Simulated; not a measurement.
# Ru6Ge6Co4, a composed functional: a self-consistent calculation at fixed positions

Program: an electronic-structure code (development build), plane waves with its own PAW datasets. The cell is a known structure type with other elements put in, then strained and with its atoms displaced. It was generated, and needn't be a real material.

## Input

Lengths are in Å, energies in eV and positions fractional. Keys for the starting density, mixing and convergence are left out.

```yaml
crystal:
  lattice:
    - [3.798804, -0.05381, -0.03366]
    - [1.964916, -4.673062, 0.030141]
    - [0.109307, 0.125284, -12.47849]
  atoms:
    - { symbol: Ru, position: [0.136751, 0.705667, 0.750823] }
    - { symbol: Ru, position: [0.902558, 0.283304, 0.23728] }
    - { symbol: Ge, position: [0.817216, 0.317698, 0.73863] }
    - { symbol: Ge, position: [0.113771, 0.713472, 0.252633] }
    - { symbol: Ge, position: [0.116433, 0.737312, 0.947225] }
    - { symbol: Ge, position: [0.865936, 0.23854, 0.454117] }
    - { symbol: Ge, position: [0.927228, 0.192396, 0.040213] }
    - { symbol: Ge, position: [0.119525, 0.754242, 0.563765] }
    - { symbol: Ru, position: [0.453209, 0.140996, 0.914148] }
    - { symbol: Ru, position: [0.59173, 0.791738, 0.387302] }
    - { symbol: Ru, position: [0.59623, 0.807611, 0.106961] }
    - { symbol: Ru, position: [0.432428, 0.173761, 0.60518] }
    - { symbol: Co, position: [0.707221, 0.575722, 0.922507] }
    - { symbol: Co, position: [0.270361, 0.492241, 0.397989] }
    - { symbol: Co, position: [0.340905, 0.40889, 0.096442] }
    - { symbol: Co, position: [0.727084, 0.571596, 0.582575] }
kpoints:
  mp_grid: { grid: [5, 4, 2], shift: [0.0, 0.0, 0.0] }
magnetization:
  spin_polarized: false
scf:
  occupations: { method: fermi_dirac }
  lower_state_search: "off"
hamiltonian:
  pseudopotentials: { kind: paw }
  xc: { exchange: r2scan, correlation: pbe }
basis:
  ecutwfc: 500
```

## Result

- Free energy: -81672.5595 eV per cell, -5104.5350 eV per atom (its zero depends on the PAW datasets)
- Energy extrapolated to zero smearing: -81672.2402 eV per cell
- Valence electrons: 248
- k-points at the start of the run: 22
- Spin: not polarised

Electrons near each atom are the smooth valence density's integral over a sphere (radii in Å: Ru 1.40, Ge 1.40, Co 1.39). The spheres may overlap, only waves up to 11 Å⁻¹ are summed, and the values aren't ionic charges.

| Atom | Electrons |
|---|---|
| Ru 1 | 15.10 |
| Ru 2 | 15.06 |
| Ge 3 | 13.20 |
| Ge 4 | 13.57 |
| Ge 5 | 14.12 |
| Ge 6 | 13.45 |
| Ge 7 | 13.86 |
| Ge 8 | 13.93 |
| Ru 9 | 15.24 |
| Ru 10 | 15.23 |
| Ru 11 | 15.18 |
| Ru 12 | 15.16 |
| Co 13 | 17.63 |
| Co 14 | 17.51 |
| Co 15 | 17.32 |
| Co 16 | 17.74 |

Long-wave Fourier components of the smooth valence density, as its integral over the cell times exp(-iG·r), in electrons:

| h k l | d, Å | Re | Im |
|---|---|---|---|
| 0 0 1 | 12.475 | 2.60 | -3.16 |
| 0 0 2 | 6.237 | 29.5 | -5.27 |
| 0 1 0 | 4.644 | -41.6 | 8.87 |
| 0 1 -1 | 4.382 | 8.15 | -6.12 |
| 0 1 1 | 4.323 | 5.78 | -3.18 |
| 0 0 3 | 4.158 | 11.2 | 6.87 |
| 0 1 -2 | 3.762 | 11.1 | 1.44 |
| 0 1 2 | 3.689 | -10.1 | -4.19 |
| 1 1 0 | 3.550 | 11.1 | 2.99 |
| 1 0 0 | 3.480 | 6.76 | 5.18 |
| 1 1 1 | 3.423 | -1.65 | 1.59 |
| 1 1 -1 | 3.407 | -4.63 | -1.14 |
| 1 0 1 | 3.373 | -13.0 | -2.22 |
| 1 0 -1 | 3.331 | 4.67 | 0.85 |

This state isn't known to be the ground state.
